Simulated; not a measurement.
# Cl6K2Mn, r2SCAN: a self-consistent calculation at fixed positions

Program: an electronic-structure code (development build), plane waves with its own PAW datasets. The cell is strained, with displaced atoms. It was generated, and needn't be a real material.

## Input

Lengths are in Å, energies in eV and positions fractional. Keys for the starting density, mixing and convergence are left out.

```yaml
crystal:
  lattice:
    - [-0.050243, 4.742182, 4.692436]
    - [4.623892, 0.074909, 4.567284]
    - [4.734533, 4.727671, -0.035732]
  atoms:
    - { symbol: Cl, position: [0.778751, 0.22065, 0.228451] }
    - { symbol: Cl, position: [0.243291, 0.763133, 0.220002] }
    - { symbol: Cl, position: [0.2507, 0.76261, 0.778534] }
    - { symbol: Cl, position: [0.77717, 0.232181, 0.763422] }
    - { symbol: Cl, position: [0.238375, 0.252641, 0.752484] }
    - { symbol: Cl, position: [0.745833, 0.760392, 0.239175] }
    - { symbol: K, position: [0.240256, 0.263919, 0.258289] }
    - { symbol: K, position: [0.744103, 0.748784, 0.74387] }
    - { symbol: Mn, position: [0.002083, 0.998492, 0.995633] }
kpoints:
  mp_grid: { grid: [4, 4, 4], shift: [0.5, 0.0, 0.5] }
magnetization:
  spin_polarized: false
scf:
  occupations: { method: fermi_dirac, width: 0.072 }
  lower_state_search: "off"
hamiltonian:
  pseudopotentials: { kind: paw }
  xc: r2scan
basis:
  ecutwfc: 500
```

## Result

- Free energy: -13502.4563 eV per cell, -1500.2729 eV per atom (its zero depends on the PAW datasets)
- Energy extrapolated to zero smearing: -13502.3420 eV per cell
- Valence electrons: 75
- k-points at the start of the run: 32
- Spin: not polarised

Electrons near each atom are the smooth valence density's integral over a sphere (radii in Å: Cl 1.28, K 1.40, Mn 1.40). The spheres may overlap, only waves up to 11 Å⁻¹ are summed, and the values aren't ionic charges.

| Atom | Electrons |
|---|---|
| Cl 1 | 6.30 |
| Cl 2 | 6.29 |
| Cl 3 | 6.31 |
| Cl 4 | 6.30 |
| Cl 5 | 6.25 |
| Cl 6 | 6.24 |
| K 7 | 7.82 |
| K 8 | 7.82 |
| Mn 9 | 15.31 |

Long-wave Fourier components of the smooth valence density, as the integral over the cell of the density times exp(-iG·r), in electrons:

| h k l | d, Å | Re | Im |
|---|---|---|---|
| 1 0 0 | 5.481 | 15.7 | -0.34 |
| 0 0 1 | 5.457 | 16.2 | 0.40 |
| 1 1 1 | 5.402 | 18.2 | 0.16 |
| 0 1 0 | 5.287 | 15.1 | 0.24 |
| 0 1 1 | 4.702 | 10.1 | 1.34 |
| 1 0 1 | 4.697 | 9.81 | -0.67 |
| 1 1 0 | 4.645 | 9.46 | -1.20 |
| 1 0 -1 | 3.363 | 14.0 | -0.39 |
| 1 1 2 | 3.345 | 14.6 | 1.21 |
| 2 1 1 | 3.335 | 13.9 | -0.73 |
| 1 -1 0 | 3.301 | 14.1 | 3.18 |
| 0 1 -1 | 3.271 | 13.9 | 0.84 |
| 1 2 1 | 3.249 | 13.9 | 0.21 |
| 0 1 2 | 2.865 | 9.95 | 0.71 |

This state isn't known to be the ground state. Spin polarisation was switched off, and a magnetic state may lie much lower.
